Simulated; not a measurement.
# Ba2ReO6V, PBE +U: a self-consistent calculation at fixed positions

Program: an electronic-structure code (development build), plane waves with its own PAW datasets. The cell is a known structure type with other elements put in, at an estimated volume. It was generated, and needn't be a real material.

## Input

Lengths are in Å, energies in eV and positions fractional. Keys for the starting density, mixing and convergence are left out.

```yaml
crystal:
  lattice:
    - [0.0, 4.028903, 4.028903]
    - [4.028903, 0.0, 4.028903]
    - [4.028903, 4.028903, 0.0]
  atoms:
    - { symbol: Ba, position: [0.25, 0.25, 0.25] }
    - { symbol: Ba, position: [0.75, 0.75, 0.75] }
    - { symbol: Re, position: [0.0, 0.0, 0.0], spin: 2.0 }
    - { symbol: O, position: [0.7575, 0.2425, 0.2425] }
    - { symbol: O, position: [0.2425, 0.7575, 0.2425] }
    - { symbol: O, position: [0.2425, 0.7575, 0.7575] }
    - { symbol: O, position: [0.7575, 0.2425, 0.7575] }
    - { symbol: O, position: [0.2425, 0.2425, 0.7575] }
    - { symbol: O, position: [0.7575, 0.7575, 0.2425] }
    - { symbol: V, position: [0.5, 0.5, 0.5], spin: 2.0 }
kpoints:
  mp_grid: { grid: [4, 4, 4], shift: [0.0, 0.0, 0.0] }
magnetization:
  spin_polarized: true
scf:
  occupations: { method: fermi_dirac }
hamiltonian:
  pseudopotentials: { kind: paw }
  xc: pbe
  hubbard:
    sites: [{ species: V, l: d, u_eff: 4.98 }]
    projectors: all-electron-ortho-atomic
total_charge: -1
basis:
  ecutwfc: 420
```

## Result

- Free energy: -29076.6249 eV per cell, -2907.6625 eV per atom (its zero depends on the PAW datasets)
- Energy extrapolated to zero smearing: -29076.5733 eV per cell
- Valence electrons: 85
- k-points at the start of the run: 8
- Spin: collinear
- Total spin moment of the cell: about 1.0 μB

Electrons near each atom are the smooth valence density's integral over a sphere (radii in Å: Ba 1.40, Re 1.40, O 0.95, V 1.40). The spheres may overlap, only waves up to 11 Å⁻¹ are summed, and the values aren't ionic charges. The spin moments are the program's own, from other spheres that don't overlap.

| Atom | Electrons | Spin moment, μB |
|---|---|---|
| Ba 1 | 7.49 | -0.01 |
| Ba 2 | 7.49 | -0.01 |
| Re 3 | 14.62 | -0.77 |
| O 4 | 5.78 | -0.05 |
| O 5 | 5.78 | -0.05 |
| O 6 | 5.78 | -0.05 |
| O 7 | 5.78 | -0.05 |
| O 8 | 5.78 | -0.05 |
| O 9 | 5.78 | -0.05 |
| V 10 | 12.61 | 2.10 |

Eigenvalues of the Hubbard occupation matrices (spin up; spin down):

- V 10 3d: 0.15 0.15 0.95 0.95 0.95; 0.06 0.06 0.06 0.13 0.13

Long-wave Fourier components of the smooth valence density, as its integral over the cell times exp(-iG·r), in electrons:

| h k l | d, Å | Re | Im |
|---|---|---|---|
| 0 0 1 | 4.652 | 2.25 | 0.00 |
| 0 1 0 | 4.652 | 2.25 | 0.00 |
| 1 0 0 | 4.652 | 2.25 | 0.00 |
| 1 1 1 | 4.652 | 2.25 | 0.00 |
| 0 1 1 | 4.029 | 20.0 | 0.00 |
| 1 0 1 | 4.029 | 20.0 | 0.00 |
| 1 1 0 | 4.029 | 20.0 | 0.00 |
| 0 1 -1 | 2.849 | 13.2 | 0.00 |
| 1 0 -1 | 2.849 | 13.2 | 0.00 |
| 1 1 2 | 2.849 | 13.2 | 0.00 |
| 1 2 1 | 2.849 | 13.2 | 0.00 |
| 1 -1 0 | 2.849 | 13.2 | 0.00 |
| 2 1 1 | 2.849 | 13.2 | 0.00 |
| 0 1 2 | 2.429 | -1.17 | 0.00 |

This state isn't known to be the ground state.
